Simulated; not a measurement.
# Au2Sn2Ca2Br4Be2, a composed functional: a self-consistent calculation at fixed positions

Program: an electronic-structure code (development build), plane waves with its own PAW datasets. The cell is a stack of two films. It was generated, and needn't be a real material.

## Input

Lengths are in Å, energies in eV and positions fractional. Keys for the starting density, mixing and convergence are left out.

```yaml
crystal:
  lattice:
    - [5.518953, 0.054129, 0.109875]
    - [-2.712167, -7.011532, -0.066616]
    - [0.148074, 0.01525, 7.348973]
  atoms:
    - { symbol: Au, position: [0.041203, 0.492987, 0.278598] }
    - { symbol: Au, position: [0.250395, 0.227598, 0.081531] }
    - { symbol: Sn, position: [0.817385, 0.016523, 0.174119] }
    - { symbol: Sn, position: [0.641135, 0.259444, 0.337578] }
    - { symbol: Ca, position: [0.280875, 0.893133, 0.290945] }
    - { symbol: Ca, position: [0.608932, 0.595791, 0.147642] }
    - { symbol: Br, position: [0.986502, 0.866161, 0.931542] }
    - { symbol: Br, position: [0.714142, 0.313201, 0.79794] }
    - { symbol: Br, position: [0.063426, 0.0607, 0.501912] }
    - { symbol: Br, position: [0.380368, 0.667737, 0.690913] }
    - { symbol: Be, position: [0.094363, 0.59232, 0.870877] }
    - { symbol: Be, position: [0.614519, 0.586012, 0.864506] }
kpoints:
  mp_grid: { grid: [4, 3, 3], shift: [0.0, 0.5, 0.5] }
magnetization:
  spin_polarized: false
scf:
  occupations: { method: fermi_dirac }
  lower_state_search: "off"
hamiltonian:
  pseudopotentials: { kind: paw }
  xc: { exchange: r2scan, correlation: pbe }
basis:
  ecutwfc: 500
```

## Result

- Free energy: -53396.1379 eV per cell, -4449.6782 eV per atom (its zero depends on the PAW datasets)
- Energy extrapolated to zero smearing: -53396.0573 eV per cell
- Valence electrons: 118
- k-points at the start of the run: 19
- Spin: not polarised

Electrons near each atom are the smooth valence density's integral over a sphere (radii in Å: Au 1.40, Sn 1.40, Ca 1.40, Br 1.40, Be 1.31). The spheres may overlap, only waves up to 11 Å⁻¹ are summed, and the values aren't ionic charges.

| Atom | Electrons |
|---|---|
| Au 1 | 18.11 |
| Au 2 | 18.07 |
| Sn 3 | 12.72 |
| Sn 4 | 12.68 |
| Ca 5 | 8.74 |
| Ca 6 | 8.84 |
| Br 7 | 6.36 |
| Br 8 | 6.10 |
| Br 9 | 6.22 |
| Br 10 | 6.32 |
| Be 11 | 1.98 |
| Be 12 | 2.14 |

Long-wave Fourier components of the smooth valence density, as its integral over the cell times exp(-iG·r), in electrons:

| h k l | d, Å | Re | Im |
|---|---|---|---|
| 0 0 1 | 7.345 | 15.4 | -46.9 |
| 0 1 0 | 6.985 | -1.97 | -17.9 |
| 1 -1 0 | 5.136 | 1.17 | -1.92 |
| 1 0 0 | 5.125 | 10.3 | -3.63 |
| 0 1 -1 | 5.070 | 14.8 | -3.71 |
| 0 1 1 | 5.053 | -10.9 | -3.41 |
| 1 -1 1 | 4.287 | 25.1 | 8.33 |
| 1 0 1 | 4.276 | 0.08 | -11.6 |
| 1 -1 -1 | 4.135 | 22.9 | -5.42 |
| 1 0 -1 | 4.134 | 0.74 | 5.21 |
| 0 0 2 | 3.672 | -22.8 | -5.44 |
| 1 -2 0 | 3.563 | 23.2 | 2.31 |
| 1 1 0 | 3.553 | 2.51 | 1.24 |
| 0 2 0 | 3.492 | 2.68 | -3.87 |

This state isn't known to be the ground state.
